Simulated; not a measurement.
# SH2, r2SCAN: a self-consistent calculation at fixed positions

Program: an electronic-structure code (development build), plane waves with its own PAW datasets. The cell is a known structure type with other elements put in, then strained and with its atoms displaced. It was generated, and needn't be a real material.

## Input

Lengths are in Å, energies in eV and positions fractional. Keys for the starting density, mixing and convergence are left out.

```yaml
crystal:
  lattice:
    - [-0.000526, 2.882439, 2.88508]
    - [2.883427, -0.001536, 2.88609]
    - [2.882226, 2.882249, -0.000336]
  atoms:
    - { symbol: S, position: [0.96106, 0.992964, 0.053976] }
    - { symbol: H, position: [0.215023, 0.287092, 0.204046] }
    - { symbol: H, position: [0.751076, 0.735201, 0.822788] }
kpoints:
  mp_grid: { grid: [5, 5, 5], shift: [0.5, 0.5, 0.0] }
magnetization:
  spin_polarized: false
scf:
  occupations: { method: cold, width: 0.1397 }
  lower_state_search: "off"
hamiltonian:
  pseudopotentials: { kind: paw }
  xc: r2scan
basis:
  ecutwfc: 500
```

## Result

- Free energy: -933.0106 eV per cell, -311.0035 eV per atom (its zero depends on the PAW datasets)
- Energy extrapolated to zero smearing: -933.0125 eV per cell
- Valence electrons: 8
- k-points at the start of the run: 63
- Spin: not polarised

Electrons near each atom are the smooth valence density's integral over a sphere (radii in Å: S 1.32, H 0.66). The spheres may overlap, only waves up to 11 Å⁻¹ are summed, and the values aren't ionic charges.

| Atom | Electrons |
|---|---|
| S 1 | 4.82 |
| H 2 | 0.37 |
| H 3 | 0.37 |

Long-wave Fourier components of the smooth valence density, as the integral over the cell of the density times exp(-iG·r), in electrons:

| h k l | d, Å | Re | Im |
|---|---|---|---|
| 0 1 0 | 3.332 | 2.77 | 0.15 |
| 1 0 0 | 3.330 | 2.96 | 0.72 |
| 0 0 1 | 3.330 | 3.14 | -1.00 |
| 1 1 1 | 3.329 | 2.60 | -0.13 |
| 1 1 0 | 2.886 | 1.26 | 0.67 |
| 1 0 1 | 2.883 | 1.45 | -0.25 |
| 0 1 1 | 2.883 | 1.28 | -0.54 |
| 0 1 -1 | 2.040 | 1.23 | 0.28 |
| 1 2 1 | 2.040 | 1.39 | -0.09 |
| 1 0 -1 | 2.039 | 1.20 | 0.51 |
| 1 -1 0 | 2.039 | 1.31 | 0.26 |
| 2 1 1 | 2.039 | 1.30 | 0.17 |
| 1 1 2 | 2.038 | 1.16 | -0.34 |
| 1 2 0 | 1.740 | 0.39 | 0.11 |

This state isn't known to be the ground state.
